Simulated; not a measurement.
# Cu2Ge2Y2, r2SCANh: a self-consistent calculation at fixed positions

Program: an electronic-structure code (development build), plane waves with its own PAW datasets. The cell is a known structure type with other elements put in, then strained and with its atoms displaced. It was generated, and needn't be a real material.

## Input

Lengths are in Å, energies in eV and positions fractional. Keys for the starting density, mixing and convergence are left out.

```yaml
crystal:
  lattice:
    - [4.24558, 0.008386, -0.000168]
    - [-2.115527, 3.689739, -0.0171]
    - [-0.000309, -0.036513, 7.788441]
  atoms:
    - { symbol: Cu, position: [0.342272, 0.672394, 0.255115], spin: 1.0 }
    - { symbol: Cu, position: [0.662882, 0.328824, 0.745993], spin: 1.0 }
    - { symbol: Ge, position: [0.298633, 0.637427, 0.755106] }
    - { symbol: Ge, position: [0.671211, 0.346309, 0.254921] }
    - { symbol: "Y", position: [0.011589, 0.995739, 0.988072] }
    - { symbol: "Y", position: [0.991979, 0.014388, 0.508155] }
kpoints:
  mp_grid: { grid: [5, 5, 3], shift: [0, 0, 0] }
magnetization:
  spin_polarized: true
scf:
  occupations: { method: gaussian, width: 0.0952 }
hamiltonian:
  pseudopotentials: { kind: paw }
  xc: r2scanh
basis:
  ecutwfc: 500
```

## Result

- Free energy: -29589.2325 eV per cell, -4931.5387 eV per atom (its zero depends on the PAW datasets)
- Energy extrapolated to zero smearing: -29589.2310 eV per cell
- Valence electrons: 88
- k-points at the start of the run: 38
- Spin: collinear
- Total spin moment of the cell: about 0.1 μB

Electrons near each atom are the smooth valence density's integral over a sphere (radii in Å: Cu 1.40, Ge 1.40, Y 1.40). The spheres may overlap, only waves up to 11 Å⁻¹ are summed, and the values aren't ionic charges. The spin moments are the program's own, from other spheres that don't overlap.

| Atom | Electrons | Spin moment, μB |
|---|---|---|
| Cu 1 | 18.67 | 0.00 |
| Cu 2 | 18.74 | 0.01 |
| Ge 3 | 13.22 | 0.00 |
| Ge 4 | 13.13 | 0.00 |
| Y 5 | 8.76 | 0.01 |
| Y 6 | 8.78 | 0.01 |

Long-wave Fourier components of the smooth valence density, as the integral over the cell of the density times exp(-iG·r), in electrons:

| h k l | d, Å | Re | Im |
|---|---|---|---|
| 0 0 1 | 7.788 | -1.04 | 1.19 |
| 0 0 2 | 3.894 | -41.0 | 1.96 |
| 0 1 0 | 3.694 | -15.5 | -1.02 |
| 1 0 0 | 3.687 | -12.6 | -0.69 |
| 1 -1 0 | 3.675 | -13.6 | 0.00 |
| 0 1 -1 | 3.350 | -10.2 | 1.33 |
| 1 0 -1 | 3.339 | 7.34 | -4.20 |
| 1 -1 1 | 3.329 | 9.01 | -1.32 |
| 1 0 1 | 3.327 | -6.35 | 1.72 |
| 0 1 1 | 3.325 | 11.0 | 0.89 |
| 1 -1 -1 | 3.317 | -8.18 | -0.52 |
| 0 1 -2 | 2.692 | 34.5 | 0.80 |
| 1 0 -2 | 2.684 | 29.2 | 0.69 |
| 1 -1 2 | 2.679 | 30.1 | -0.05 |

This state isn't known to be the ground state.
